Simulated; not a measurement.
# IrCd2Na3O6, PBE: a self-consistent calculation at fixed positions

Program: an electronic-structure code (development build), plane waves with its own PAW datasets. The cell matches entry 2002775 of the Crystallography Open Database, at 1.032 times its volume per atom.

## Input

Lengths are in Å, energies in eV and positions fractional. Keys for the starting density, mixing and convergence are left out.

```yaml
crystal:
  lattice:
    - [2.861172, 4.942759, 0.0]
    - [2.861172, -4.942759, 0.0]
    - [1.961431, 0.0, -5.403649]
  atoms:
    - { symbol: Ir, position: [0.0, 0.0, 0.0] }
    - { symbol: Cd, position: [0.66744, 0.33256, 0.0] }
    - { symbol: Cd, position: [0.33256, 0.66744, 0.0] }
    - { symbol: Na, position: [0.5, 0.5, 0.5] }
    - { symbol: Na, position: [0.8322, 0.1678, 0.5] }
    - { symbol: Na, position: [0.1678, 0.8322, 0.5] }
    - { symbol: O, position: [0.6362, 0.9292, 0.2153] }
    - { symbol: O, position: [0.0708, 0.3638, 0.7847] }
    - { symbol: O, position: [0.3638, 0.0708, 0.7847] }
    - { symbol: O, position: [0.9292, 0.6362, 0.2153] }
    - { symbol: O, position: [0.7788, 0.7788, 0.7946] }
    - { symbol: O, position: [0.2212, 0.2212, 0.2054] }
kpoints:
  mp_grid: { grid: [4, 4, 4], shift: [0.0, 0.0, 0.5] }
magnetization:
  spin_polarized: false
scf:
  occupations: { method: fermi_dirac }
  lower_state_search: "off"
hamiltonian:
  pseudopotentials: { kind: paw }
  xc: pbe
basis:
  ecutwfc: 420
```

## Result

- Free energy: -36307.5280 eV per cell, -3025.6273 eV per atom (its zero depends on the PAW datasets)
- Energy extrapolated to zero smearing: -36307.4077 eV per cell
- Valence electrons: 120
- k-points at the start of the run: 20
- Spin: not polarised

Electrons near each atom are the smooth valence density's integral over a sphere (radii in Å: Ir 1.40, Cd 1.40, Na 1.40, O 0.95). The spheres may overlap, only waves up to 11 Å⁻¹ are summed, and the values aren't ionic charges.

| Atom | Electrons |
|---|---|
| Ir 1 | 16.31 |
| Cd 2 | 18.76 |
| Cd 3 | 18.76 |
| Na 4 | 8.42 |
| Na 5 | 8.40 |
| Na 6 | 8.40 |
| O 7 | 5.62 |
| O 8 | 5.62 |
| O 9 | 5.62 |
| O 10 | 5.62 |
| O 11 | 5.63 |
| O 12 | 5.63 |

Long-wave Fourier components of the smooth valence density, as its integral over the cell times exp(-iG·r), in electrons:

| h k l | d, Å | Re | Im |
|---|---|---|---|
| 0 0 1 | 5.404 | 32.7 | 0.00 |
| 1 -1 0 | 4.943 | 1.24 | 0.00 |
| 0 1 0 | 4.725 | 1.25 | 0.00 |
| 1 0 0 | 4.725 | 1.25 | 0.00 |
| 1 -1 1 | 3.647 | -2.20 | 0.00 |
| 1 -1 -1 | 3.647 | -2.20 | 0.00 |
| 0 1 -1 | 3.123 | -4.66 | 0.00 |
| 1 0 -1 | 3.123 | -4.66 | 0.00 |
| 1 1 1 | 2.822 | 13.6 | 0.00 |
| 1 -2 0 | 2.810 | 13.7 | 0.00 |
| 2 -1 0 | 2.810 | 13.7 | 0.00 |
| 0 1 2 | 2.723 | -7.16 | 0.00 |
| 1 0 2 | 2.723 | -7.16 | 0.00 |
| 0 0 2 | 2.702 | 30.6 | 0.00 |

This state isn't known to be the ground state.
